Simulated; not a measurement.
# Ca2Hf2OF7, BLYP: a self-consistent calculation at fixed positions

Program: an electronic-structure code (development build), plane waves with its own PAW datasets. The cell is a crystal's, with a point defect. It was generated, and needn't be a real material.

## Input

Lengths are in Å, energies in eV and positions fractional. Keys for the starting density, mixing and convergence are left out.

```yaml
crystal:
  lattice:
    - [0.00962, 5.613207, -0.09004]
    - [5.532069, 0.00962, -0.030862]
    - [2.800461, 2.897819, -5.321284]
  atoms:
    - { symbol: Ca, position: [0.263808, 0.258598, 0.485686] }
    - { symbol: Ca, position: [0.742006, 0.72674, 0.504645] }
    - { symbol: Hf, position: [0.499907, 0.993389, 0.012624] }
    - { symbol: Hf, position: [0.988559, 0.506099, 0.997589] }
    - { symbol: O, position: [0.830154, 0.302433, 0.725227] }
    - { symbol: F, position: [0.327806, 0.432127, 0.736007] }
    - { symbol: F, position: [0.460802, 0.93827, 0.739946] }
    - { symbol: F, position: [0.976438, 0.779383, 0.728991] }
    - { symbol: F, position: [0.710901, 0.539083, 0.247858] }
    - { symbol: F, position: [0.224626, 0.709592, 0.247065] }
    - { symbol: F, position: [0.057333, 0.184318, 0.262781] }
    - { symbol: F, position: [0.552279, 0.047979, 0.237812] }
kpoints:
  mp_grid: { grid: [4, 4, 4], shift: [0.0, 0.0, 0.5] }
magnetization:
  spin_polarized: false
scf:
  occupations: { method: gaussian, width: 0.078 }
  lower_state_search: "off"
hamiltonian:
  pseudopotentials: { kind: paw }
  xc: blyp
total_charge: 1
basis:
  ecutwfc: 420
```

## Result

- Free energy: -41406.4636 eV per cell, -3450.5386 eV per atom (its zero depends on the PAW datasets)
- Energy extrapolated to zero smearing: -41406.4588 eV per cell
- Valence electrons: 126
- k-points at the start of the run: 32
- Spin: not polarised

Electrons near each atom are the smooth valence density's integral over a sphere (radii in Å: Ca 1.40, Hf 1.40, O 0.95, F 0.96). The spheres may overlap, only waves up to 11 Å⁻¹ are summed, and the values aren't ionic charges.

| Atom | Electrons |
|---|---|
| Ca 1 | 8.44 |
| Ca 2 | 8.44 |
| Hf 3 | 25.12 |
| Hf 4 | 24.77 |
| O 5 | 5.68 |
| F 6 | 6.75 |
| F 7 | 6.74 |
| F 8 | 6.84 |
| F 9 | 6.89 |
| F 10 | 6.93 |
| F 11 | 6.74 |
| F 12 | 6.88 |

Long-wave Fourier components of the smooth valence density, as its integral over the cell times exp(-iG·r), in electrons:

| h k l | d, Å | Re | Im |
|---|---|---|---|
| 0 0 1 | 5.258 | 26.0 | -2.64 |
| 1 0 1 | 5.019 | -0.41 | 3.94 |
| 0 1 1 | 4.918 | 0.28 | -1.04 |
| 1 0 0 | 4.885 | -1.88 | -0.10 |
| 0 1 0 | 4.874 | -1.14 | 2.35 |
| 1 1 1 | 3.946 | -37.8 | -0.98 |
| 1 -1 0 | 3.933 | -35.8 | -2.73 |
| 1 1 2 | 3.204 | -45.4 | 1.34 |
| 1 -1 1 | 3.172 | -47.7 | 0.78 |
| 1 -1 -1 | 3.127 | -47.4 | -2.14 |
| 1 1 0 | 3.110 | -46.6 | -2.93 |
| 1 0 2 | 3.017 | 2.65 | 7.06 |
| 0 1 2 | 2.976 | 0.49 | -2.55 |
| 0 1 -1 | 2.946 | 2.85 | 4.66 |

This state isn't known to be the ground state.
